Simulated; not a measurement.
# PbTiF6, LDA +U: a self-consistent calculation at fixed positions

Program: an electronic-structure code (development build), plane waves with its own PAW datasets. The cell is a known structure type with other elements put in, at an estimated volume. It was generated, and needn't be a real material.

## Input

Lengths are in Å, energies in eV and positions fractional. Keys for the starting density, mixing and convergence are left out.

```yaml
crystal:
  lattice:
    - [2.67106458, 4.62641624, 0.0]
    - [-2.67106458, 4.62641624, 0.0]
    - [0.0, -3.08427412, 4.7850195]
  atoms:
    - { symbol: Pb, position: [0.5, 0.5, 0.5] }
    - { symbol: Ti, position: [0.0, 0.0, 0.0] }
    - { symbol: F, position: [0.239, 0.619, 0.76] }
    - { symbol: F, position: [0.902, 0.239, 0.76] }
    - { symbol: F, position: [0.619, 0.902, 0.76] }
    - { symbol: F, position: [0.761, 0.381, 0.24] }
    - { symbol: F, position: [0.098, 0.761, 0.24] }
    - { symbol: F, position: [0.381, 0.098, 0.24] }
kpoints:
  mp_grid: { grid: [4, 4, 4], shift: [0.0, 0.0, 0.5] }
magnetization:
  spin_polarized: false
scf:
  occupations: { method: cold, width: 0.1254 }
  lower_state_search: "off"
hamiltonian:
  pseudopotentials: { kind: paw }
  xc: lda
  hubbard:
    projectors: all-electron-ortho-atomic
    sites: [{ species: Ti, l: d, u: 2.39, j: 0.89 }]
basis:
  ecutwfc: 420
```

## Result

- Free energy: -18818.7154 eV per cell, -2352.3394 eV per atom (its zero depends on the PAW datasets)
- Energy extrapolated to zero smearing: -18818.7154 eV per cell
- Valence electrons: 68
- k-points at the start of the run: 12
- Spin: not polarised

Electrons near each atom are the smooth valence density's integral over a sphere (radii in Å: Pb 1.40, Ti 1.40, F 0.96). The spheres may overlap, only waves up to 11 Å⁻¹ are summed, and the values aren't ionic charges.

| Atom | Electrons |
|---|---|
| Pb 1 | 12.22 |
| Ti 2 | 11.12 |
| F 3 | 6.68 |
| F 4 | 6.68 |
| F 5 | 6.68 |
| F 6 | 6.68 |
| F 7 | 6.68 |
| F 8 | 6.68 |

Eigenvalues of the Hubbard occupation matrices (for one spin):

- Ti 2 3d: 0.14 0.16 0.16 0.27 0.27

Long-wave Fourier components of the smooth valence density, as its integral over the cell times exp(-iG·r), in electrons:

| h k l | d, Å | Re | Im |
|---|---|---|---|
| 0 0 1 | 4.785 | 1.18 | 0.00 |
| 1 1 -1 | 4.403 | 0.77 | 0.00 |
| 0 1 0 | 4.403 | 0.77 | 0.00 |
| 1 0 0 | 4.403 | 0.77 | 0.00 |
| 0 1 -1 | 3.889 | 20.7 | 0.00 |
| 1 0 -1 | 3.889 | 20.7 | 0.00 |
| 1 1 0 | 3.889 | 20.7 | 0.00 |
| 0 1 1 | 2.836 | 11.2 | 0.00 |
| 1 0 1 | 2.836 | 11.2 | 0.00 |
| 1 1 -2 | 2.836 | 11.2 | 0.00 |
| 1 2 -1 | 2.671 | -1.75 | 0.00 |
| 1 -1 0 | 2.671 | -1.75 | 0.00 |
| 2 1 -1 | 2.671 | -1.75 | 0.00 |
| 0 1 -2 | 2.439 | -1.13 | 0.00 |

This state isn't known to be the ground state.
